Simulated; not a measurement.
# Si8Ta8Rh8, r2SCAN: a self-consistent calculation at fixed positions

Program: an electronic-structure code (development build), plane waves with its own PAW datasets. The cell is a slab in vacuum. It was generated, and needn't be a real material.

## Input

Lengths are in Å, energies in eV and positions fractional. Keys for the starting density, mixing and convergence are left out.

```yaml
crystal:
  lattice:
    - [7.653076, 0.0, 0.0]
    - [0.062644, -3.629613, 0.0]
    - [0.0, 0.0, 20.791404]
  atoms:
    - { symbol: Si, position: [0.635823, 0.242918, 0.058379] }
    - { symbol: Si, position: [0.620329, 0.208572, 0.359184] }
    - { symbol: Si, position: [0.132694, 0.740143, 0.040715] }
    - { symbol: Si, position: [0.114317, 0.700723, 0.341802] }
    - { symbol: Si, position: [0.858823, 0.233084, 0.210551] }
    - { symbol: Si, position: [0.836802, 0.189054, 0.507171] }
    - { symbol: Si, position: [0.348346, 0.71993, 0.191622] }
    - { symbol: Si, position: [0.351076, 0.706572, 0.490189] }
    - { symbol: Ta, position: [0.16785, 0.243052, 0.129544] }
    - { symbol: Ta, position: [0.151049, 0.215438, 0.431448] }
    - { symbol: Ta, position: [0.656464, 0.726246, 0.268078] }
    - { symbol: Ta, position: [0.643548, 0.695786, 0.568482] }
    - { symbol: Ta, position: [0.322438, 0.218496, 0.283571] }
    - { symbol: Ta, position: [0.299613, 0.197509, 0.58211] }
    - { symbol: Ta, position: [0.81927, 0.744863, 0.116442] }
    - { symbol: Ta, position: [0.809829, 0.706533, 0.416807] }
    - { symbol: Rh, position: [0.55656, 0.218245, 0.168304] }
    - { symbol: Rh, position: [0.54889, 0.209355, 0.468448] }
    - { symbol: Rh, position: [0.053448, 0.729958, 0.230361] }
    - { symbol: Rh, position: [0.045249, 0.680926, 0.529997] }
    - { symbol: Rh, position: [0.926878, 0.25171, 0.018917] }
    - { symbol: Rh, position: [0.921747, 0.21424, 0.318011] }
    - { symbol: Rh, position: [0.423993, 0.744459, 0.082148] }
    - { symbol: Rh, position: [0.423804, 0.708734, 0.381834] }
kpoints:
  mp_grid: { grid: [3, 5, 1], shift: [0.0, 0.0, 0.0] }
magnetization:
  spin_polarized: false
scf:
  occupations: { method: fermi_dirac, width: 0.0667 }
  lower_state_search: "off"
hamiltonian:
  pseudopotentials: { kind: paw }
  xc: r2scan
basis:
  ecutwfc: 500
```

## Result

- Free energy: -135997.9162 eV per cell, -5666.5798 eV per atom (its zero depends on the PAW datasets)
- Energy extrapolated to zero smearing: -135997.7963 eV per cell
- Valence electrons: 272
- k-points at the start of the run: 8
- Spin: not polarised

Electrons near each atom are the smooth valence density's integral over a sphere (radii in Å: Si 1.40, Ta 1.40, Rh 1.40). The spheres may overlap, only waves up to 11 Å⁻¹ are summed, and the values aren't ionic charges.

| Atom | Electrons |
|---|---|
| Si 1 | 3.78 |
| Si 2 | 4.26 |
| Si 3 | 3.65 |
| Si 4 | 4.18 |
| Si 5 | 4.21 |
| Si 6 | 3.95 |
| Si 7 | 4.17 |
| Si 8 | 4.17 |
| Ta 9 | 11.19 |
| Ta 10 | 11.17 |
| Ta 11 | 11.19 |
| Ta 12 | 10.91 |
| Ta 13 | 11.17 |
| Ta 14 | 10.86 |
| Ta 15 | 11.16 |
| Ta 16 | 11.23 |
| Rh 17 | 16.69 |
| Rh 18 | 16.82 |
| Rh 19 | 16.77 |
| Rh 20 | 16.44 |
| Rh 21 | 16.35 |
| Rh 22 | 16.81 |
| Rh 23 | 16.57 |
| Rh 24 | 16.78 |

Long-wave Fourier components of the smooth valence density, as its integral over the cell times exp(-iG·r), in electrons:

| h k l | d, Å | Re | Im |
|---|---|---|---|
| 0 0 1 | 20.791 | -44.6 | -128 |
| 0 0 2 | 10.396 | 31.7 | -24.6 |
| 1 0 0 | 7.652 | -0.40 | -0.18 |
| 1 0 1 | 7.181 | 12.7 | 6.40 |
| 1 0 -1 | 7.181 | 7.58 | 6.06 |
| 0 0 3 | 6.931 | -20.8 | -14.3 |
| 1 0 2 | 6.162 | -5.04 | 7.18 |
| 1 0 -2 | 6.162 | 4.47 | -4.51 |
| 0 0 4 | 5.198 | 3.99 | -27.2 |
| 1 0 3 | 5.137 | 16.8 | 20.9 |
| 1 0 -3 | 5.137 | 13.2 | -13.6 |
| 1 0 4 | 4.300 | 26.8 | -3.60 |
| 1 0 -4 | 4.300 | 32.3 | 20.3 |
| 0 0 5 | 4.158 | -1.18 | -0.38 |

This state isn't known to be the ground state.
